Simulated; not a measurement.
# N2Cu2, a composed functional: a self-consistent calculation at fixed positions

Program: an electronic-structure code (development build), plane waves with its own PAW datasets. The cell is a known structure type with other elements put in, then strained and with its atoms displaced. It was generated, and needn't be a real material.

## Input

Lengths are in Å, energies in eV and positions fractional. Keys for the starting density, mixing and convergence are left out.

```yaml
crystal:
  lattice:
    - [1.373428, 2.332047, 0.01536]
    - [-1.473221, 2.389663, -0.01547]
    - [0.049516, -0.000102, 4.43818]
  atoms:
    - { symbol: "N", position: [0.343654, 0.367336, 0.21074] }
    - { symbol: "N", position: [0.64619, 0.645818, 0.751793] }
    - { symbol: Cu, position: [0.989551, 0.015707, 0.001057], spin: 1.0 }
    - { symbol: Cu, position: [0.024351, 0.005629, 0.515116], spin: 1.0 }
kpoints:
  mp_grid: { grid: [5, 4, 2], shift: [0, 0, 0] }
magnetization:
  spin_polarized: true
scf:
  occupations: { method: fermi_dirac }
hamiltonian:
  pseudopotentials: { kind: paw }
  xc:
    exchange: pbe
    correlation: pbe
    exx: { coeff: 0.148, omega: 0.326 }
basis:
  ecutwfc: 420
```

## Result

The hybrid ran on the mesh above. Its free energy and density were then corrected to a 7×7×4 mesh, by adding the change that a PBE run showed between the two meshes.

- Free energy: -14010.2033 eV per cell, -3502.5508 eV per atom (its zero depends on the PAW datasets)
- Valence electrons: 48
- k-points at the start of the run: 22
- Spin: collinear, with every site's spin moment under 0.01 μB

Electrons near each atom are the smooth valence density's integral over a sphere (radii in Å: N 1.02, Cu 1.40). The spheres may overlap, only waves up to 11 Å⁻¹ are summed, and the values aren't ionic charges.

| Atom | Electrons |
|---|---|
| N 1 | 5.05 |
| N 2 | 5.05 |
| Cu 3 | 20.73 |
| Cu 4 | 20.00 |

Long-wave Fourier components of the smooth valence density, as its integral over the cell times exp(-iG·r), in electrons:

| h k l | d, Å | Re | Im |
|---|---|---|---|
| 0 0 1 | 4.437 | 1.11 | 1.59 |
| 0 1 0 | 2.482 | 22.6 | -1.61 |
| 1 0 0 | 2.393 | 22.5 | -1.22 |
| 1 1 0 | 2.359 | 24.0 | -2.80 |
| 0 0 2 | 2.219 | 19.7 | -3.60 |
| 0 1 -1 | 2.184 | 3.12 | -2.35 |
| 0 1 1 | 2.149 | -3.91 | 0.01 |
| 1 0 1 | 2.123 | -3.68 | 3.04 |
| 1 0 -1 | 2.090 | 3.21 | 1.26 |
| 1 1 1 | 2.084 | 4.48 | 3.27 |
| 1 1 -1 | 2.083 | -4.35 | 1.34 |
| 0 1 -2 | 1.670 | 21.4 | 0.04 |
| 1 0 2 | 1.642 | 19.3 | -2.48 |
| 0 1 2 | 1.639 | 19.7 | -2.98 |

This state isn't known to be the ground state.
